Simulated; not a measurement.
# Am2P2, r2SCAN +U: a self-consistent calculation at fixed positions

Program: an electronic-structure code (development build), plane waves with its own PAW datasets. The cell is a known structure type with other elements put in, at an estimated volume. It was generated, and needn't be a real material.

## Input

Lengths are in Å, energies in eV and positions fractional. Keys for the starting density, mixing and convergence are left out.

```yaml
crystal:
  lattice:
    - [5.71561695, 2.85780848, 2.85780848]
    - [2.85780848, 5.71561695, 2.85780848]
    - [2.85780848, 2.85780848, 5.71561695]
  atoms:
    - { symbol: Am, position: [0.0, 0.0, 0.0], spin: 6.0 }
    - { symbol: Am, position: [0.5, 0.5, 0.5], spin: 6.0 }
    - { symbol: P, position: [0.25, 0.25, 0.25] }
    - { symbol: P, position: [0.75, 0.75, 0.75] }
kpoints:
  mp_grid: { grid: [5, 5, 5], shift: [0.5, 0.5, 0.5] }
magnetization:
  spin_polarized: true
scf:
  occupations: { method: fermi_dirac }
hamiltonian:
  pseudopotentials: { kind: paw }
  xc: r2scan
  hubbard:
    projectors: all-electron-ortho-atomic
    sites: [{ species: Am, l: f, u_eff: 5.64 }]
basis:
  ecutwfc: 500
```

## Result

- Free energy: -32764.0454 eV per cell, -8191.0113 eV per atom (its zero depends on the PAW datasets)
- Energy extrapolated to zero smearing: -32764.0372 eV per cell
- Valence electrons: 44
- k-points at the start of the run: 63 (the crystal's symmetry wasn't imposed)
- Spin: collinear
- Total spin moment of the cell: about 12.0 μB

Electrons near each atom are the smooth valence density's integral over a sphere (radii in Å: Am 1.40, P 1.39). The spheres may overlap, only waves up to 11 Å⁻¹ are summed, and the values aren't ionic charges. The spin moments are the program's own, from other spheres that don't overlap.

| Atom | Electrons | Spin moment, μB |
|---|---|---|
| Am 1 | 14.28 | 5.81 |
| Am 2 | 14.28 | 5.81 |
| P 3 | 4.75 | -0.17 |
| P 4 | 4.75 | -0.17 |

Long-wave Fourier components of the smooth valence density, as the integral over the cell of the density times exp(-iG·r), in electrons:

| h k l | d, Å | Re | Im |
|---|---|---|---|
| 2 2 2 | 3.300 | 14.4 | 0.00 |
| 1 1 0 | 3.300 | 14.4 | 0.00 |
| 0 1 1 | 3.300 | 14.4 | 0.00 |
| 1 0 1 | 3.300 | 14.4 | 0.00 |
| 1 1 2 | 2.858 | 19.5 | 0.00 |
| 1 2 1 | 2.858 | 19.5 | 0.00 |
| 2 1 1 | 2.858 | 19.5 | 0.00 |
| 2 3 3 | 2.021 | 10.0 | 0.00 |
| 3 2 3 | 2.021 | 10.1 | 0.00 |
| 3 3 2 | 2.021 | 10.0 | 0.00 |
| 1 0 -1 | 2.021 | 10.0 | 0.00 |
| 0 1 -1 | 2.021 | 10.1 | 0.00 |
| 1 -1 0 | 2.021 | 10.1 | 0.00 |
| 3 4 3 | 1.723 | 6.65 | 0.00 |

This state isn't known to be the ground state. An open f shell has many self-consistent states, and a run often ends in a higher one.
